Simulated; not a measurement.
# I6Cr2Cs2, PBE: a self-consistent calculation at fixed positions

Program: an electronic-structure code (development build), plane waves with its own PAW datasets. The cell is a known structure type with other elements put in, then strained and with its atoms displaced. It was generated, and needn't be a real material.

## Input

Lengths are in Å, energies in eV and positions fractional. Keys for the starting density, mixing and convergence are left out.

```yaml
crystal:
  lattice:
    - [4.104019, 7.032056, -0.020642]
    - [-4.125758, 7.044606, -0.006769]
    - [-0.011895, -0.013569, 7.163322]
  atoms:
    - { symbol: I, position: [0.156948, 0.687407, 0.270123] }
    - { symbol: I, position: [0.331015, 0.840421, 0.785295] }
    - { symbol: I, position: [0.153751, 0.157559, 0.266809] }
    - { symbol: I, position: [0.830842, 0.330667, 0.764577] }
    - { symbol: I, position: [0.682772, 0.167315, 0.27019] }
    - { symbol: I, position: [0.839976, 0.842096, 0.776165] }
    - { symbol: Cr, position: [0.996164, 0.007621, 0.990719] }
    - { symbol: Cr, position: [0.005555, 0.987285, 0.483741] }
    - { symbol: Cs, position: [0.324539, 0.329477, 0.74532] }
    - { symbol: Cs, position: [0.647859, 0.670931, 0.26786] }
kpoints:
  mp_grid: { grid: [3, 3, 3], shift: [0.5, 0.5, 0.0] }
magnetization:
  spin_polarized: false
scf:
  occupations: { method: fermi_dirac }
  lower_state_search: "off"
hamiltonian:
  pseudopotentials: { kind: paw }
  xc: pbe
basis:
  ecutwfc: 420
```

## Result

- Free energy: -63178.8106 eV per cell, -6317.8811 eV per atom (its zero depends on the PAW datasets)
- Energy extrapolated to zero smearing: -63178.5366 eV per cell
- Valence electrons: 148
- k-points at the start of the run: 14
- Spin: not polarised

Electrons near each atom are the smooth valence density's integral over a sphere (radii in Å: I 1.40, Cr 1.40, Cs 1.40). The spheres may overlap, only waves up to 11 Å⁻¹ are summed, and the values aren't ionic charges.

| Atom | Electrons |
|---|---|
| I 1 | 15.11 |
| I 2 | 15.09 |
| I 3 | 15.11 |
| I 4 | 15.09 |
| I 5 | 15.10 |
| I 6 | 15.10 |
| Cr 7 | 12.92 |
| Cr 8 | 12.95 |
| Cs 9 | 6.67 |
| Cs 10 | 6.66 |

Long-wave Fourier components of the smooth valence density, as its integral over the cell times exp(-iG·r), in electrons:

| h k l | d, Å | Re | Im |
|---|---|---|---|
| 0 0 1 | 7.163 | 0.84 | -0.80 |
| 0 1 0 | 7.114 | 38.2 | 0.81 |
| 1 0 0 | 7.095 | 37.3 | 0.78 |
| 1 1 0 | 7.038 | 39.5 | -2.02 |
| 1 0 -1 | 5.053 | 12.1 | 3.80 |
| 0 1 1 | 5.050 | -9.55 | 0.96 |
| 0 1 -1 | 5.045 | 13.0 | 4.22 |
| 1 1 -1 | 5.030 | -10.9 | 0.34 |
| 1 0 1 | 5.029 | -12.6 | -0.24 |
| 1 1 1 | 5.011 | 11.2 | -7.55 |
| 1 -1 0 | 4.115 | 6.30 | -1.09 |
| 1 2 0 | 4.082 | 6.52 | 0.44 |
| 2 1 0 | 4.071 | 6.63 | 4.02 |
| 0 0 2 | 3.582 | -54.4 | 23.2 |

This state isn't known to be the ground state.
